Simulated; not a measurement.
# F3K2Cu, PBE with spin-orbit coupling: a self-consistent calculation at fixed positions

Program: an electronic-structure code (development build), plane waves with its own PAW datasets. The cell is a crystal's, with a point defect. It was generated, and needn't be a real material.

## Input

Lengths are in Å, energies in eV and positions fractional. Keys for the starting density, mixing and convergence are left out.

```yaml
crystal:
  lattice:
    - [0.016058, 4.092604, 0.053525]
    - [4.171184, 0.016058, -0.085195]
    - [2.224382, 1.972178, -6.501036]
  atoms:
    - { symbol: F, position: [0.973476, 0.489525, 0.994456] }
    - { symbol: F, position: [0.497968, 0.008992, 0.005853] }
    - { symbol: K, position: [0.375754, 0.370164, 0.265023] }
    - { symbol: K, position: [0.642877, 0.664754, 0.715764] }
    - { symbol: Cu, position: [0.980302, 0.999988, 0.990518], spin: 1, spin_axis: [0.00392, 0.99991, 0.01308] }
    - { symbol: F, position: [0.160049, 0.161241, 0.702256] }
kpoints:
  mp_grid: { grid: [5, 5, 3], shift: [0.0, 0.0, 0.5] }
magnetization:
  noncollinear: true
  spin_orbit: true
scf:
  occupations: { method: fermi_dirac, width: 0.143 }
hamiltonian:
  pseudopotentials: { kind: paw_fr }
  xc: pbe
total_charge: 1
basis:
  ecutwfc: 420
```

## Result

- Free energy: -12134.6159 eV per cell, -2022.4360 eV per atom (its zero depends on the PAW datasets)
- Energy extrapolated to zero smearing: -12134.5458 eV per cell
- Valence electrons: 57
- k-points at the start of the run: 75
- Spin: spinor wavefunctions
- Total spin moment of the cell: about (0.0, 0.9, 0.0) μB

Electrons near each atom are the smooth valence density's integral over a sphere (radii in Å: F 0.96, K 1.40, Cu 1.40). The spheres may overlap, only waves up to 11 Å⁻¹ are summed, and the values aren't ionic charges. The spin moments are the program's own, under a smooth weight round each atom that overlaps its neighbours', so an atom can show some of a neighbour's spin and they needn't add up to the total.

| Atom | Electrons | Spin moment (x, y, z), μB |
|---|---|---|
| F 1 | 6.66 | 0.00, 0.09, 0.00 |
| F 2 | 6.67 | 0.00, 0.10, 0.00 |
| K 3 | 7.81 | 0.00, 0.00, 0.00 |
| K 4 | 7.80 | 0.00, 0.00, 0.00 |
| Cu 5 | 18.57 | 0.00, 0.63, 0.01 |
| F 6 | 6.66 | 0.00, 0.13, 0.00 |

Long-wave Fourier components of the smooth valence density, as its integral over the cell times exp(-iG·r), in electrons:

| h k l | d, Å | Re | Im |
|---|---|---|---|
| 0 0 1 | 6.479 | 26.7 | 7.51 |
| 0 1 1 | 4.016 | 11.2 | 4.94 |
| 1 0 0 | 3.931 | 10.6 | -1.90 |
| 0 1 0 | 3.922 | 11.6 | -5.23 |
| 1 0 1 | 3.873 | 11.6 | 8.97 |
| 0 0 2 | 3.240 | 11.1 | -2.93 |
| 0 1 2 | 3.063 | 17.7 | 2.58 |
| 1 0 -1 | 3.010 | 17.5 | -1.07 |
| 0 1 -1 | 2.940 | 17.6 | -3.98 |
| 1 0 2 | 2.933 | 17.3 | 7.71 |
| 1 1 1 | 2.933 | 18.6 | -0.27 |
| 1 -1 0 | 2.908 | 18.5 | 1.38 |
| 1 -1 -1 | 2.700 | 1.24 | -4.97 |
| 1 1 2 | 2.682 | 1.37 | 7.51 |

This state isn't known to be the ground state.
